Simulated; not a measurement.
# Pd3Mo3Sb3, a composed functional: a self-consistent calculation at fixed positions

Program: an electronic-structure code (development build), plane waves with its own PAW datasets. The cell is a known structure type with other elements put in, then strained and with its atoms displaced. It was generated, and needn't be a real material.

## Input

Lengths are in Å, energies in eV and positions fractional. Keys for the starting density, mixing and convergence are left out.

```yaml
crystal:
  lattice:
    - [3.281974, 5.581353, 0.044396]
    - [-3.201281, 5.534765, -0.102318]
    - [0.092719, -0.021134, 4.049236]
  atoms:
    - { symbol: Pd, position: [0.224422, 0.782418, 0.954364] }
    - { symbol: Pd, position: [0.767083, 0.988907, 0.984964] }
    - { symbol: Pd, position: [0.00546, 0.223733, 0.985983] }
    - { symbol: Mo, position: [0.596242, 0.410627, 0.52658] }
    - { symbol: Mo, position: [0.401661, 0.002458, 0.500553] }
    - { symbol: Mo, position: [0.008817, 0.596253, 0.51445] }
    - { symbol: Sb, position: [0.328753, 0.332665, 0.982853] }
    - { symbol: Sb, position: [0.654296, 0.691499, 0.995684] }
    - { symbol: Sb, position: [0.015277, 0.947387, 0.484101] }
kpoints:
  mp_grid: { grid: [3, 3, 5], shift: [0.0, 0.0, 0.5] }
magnetization:
  spin_polarized: false
scf:
  occupations: { method: fermi_dirac }
  lower_state_search: "off"
hamiltonian:
  pseudopotentials: { kind: paw }
  xc: { exchange: { rpw86: 0.85, rpbe: 0.15 }, correlation: pbe }
basis:
  ecutwfc: 420
```

## Result

- Free energy: -55590.7722 eV per cell, -6176.7525 eV per atom (its zero depends on the PAW datasets)
- Energy extrapolated to zero smearing: -55590.6466 eV per cell
- Valence electrons: 141
- k-points at the start of the run: 23
- Spin: not polarised

Electrons near each atom are the smooth valence density's integral over a sphere (radii in Å: Pd 1.40, Mo 1.40, Sb 1.40). The spheres may overlap, only waves up to 11 Å⁻¹ are summed, and the values aren't ionic charges.

| Atom | Electrons |
|---|---|
| Pd 1 | 18.09 |
| Pd 2 | 17.95 |
| Pd 3 | 17.73 |
| Mo 4 | 12.54 |
| Mo 5 | 12.72 |
| Mo 6 | 12.94 |
| Sb 7 | 13.56 |
| Sb 8 | 13.63 |
| Sb 9 | 14.15 |

Long-wave Fourier components of the smooth valence density, as its integral over the cell times exp(-iG·r), in electrons:

| h k l | d, Å | Re | Im |
|---|---|---|---|
| 1 0 0 | 5.633 | 12.0 | -3.11 |
| 0 1 0 | 5.561 | 14.8 | 6.09 |
| 1 1 0 | 5.557 | 9.66 | 2.69 |
| 0 0 1 | 4.046 | 22.6 | 9.55 |
| 0 1 -1 | 3.343 | 6.52 | -1.12 |
| 1 0 1 | 3.341 | 3.85 | 0.99 |
| 1 1 -1 | 3.288 | 0.47 | -5.39 |
| 1 1 1 | 3.254 | -1.07 | 0.39 |
| 1 -1 0 | 3.239 | 9.67 | 1.38 |
| 2 1 0 | 3.237 | 8.48 | -2.49 |
| 1 0 -1 | 3.234 | -0.61 | 1.39 |
| 0 1 1 | 3.204 | 4.00 | -3.55 |
| 1 2 0 | 3.196 | 5.54 | 7.18 |
| 2 0 0 | 2.817 | 2.45 | -5.10 |

This state isn't known to be the ground state.
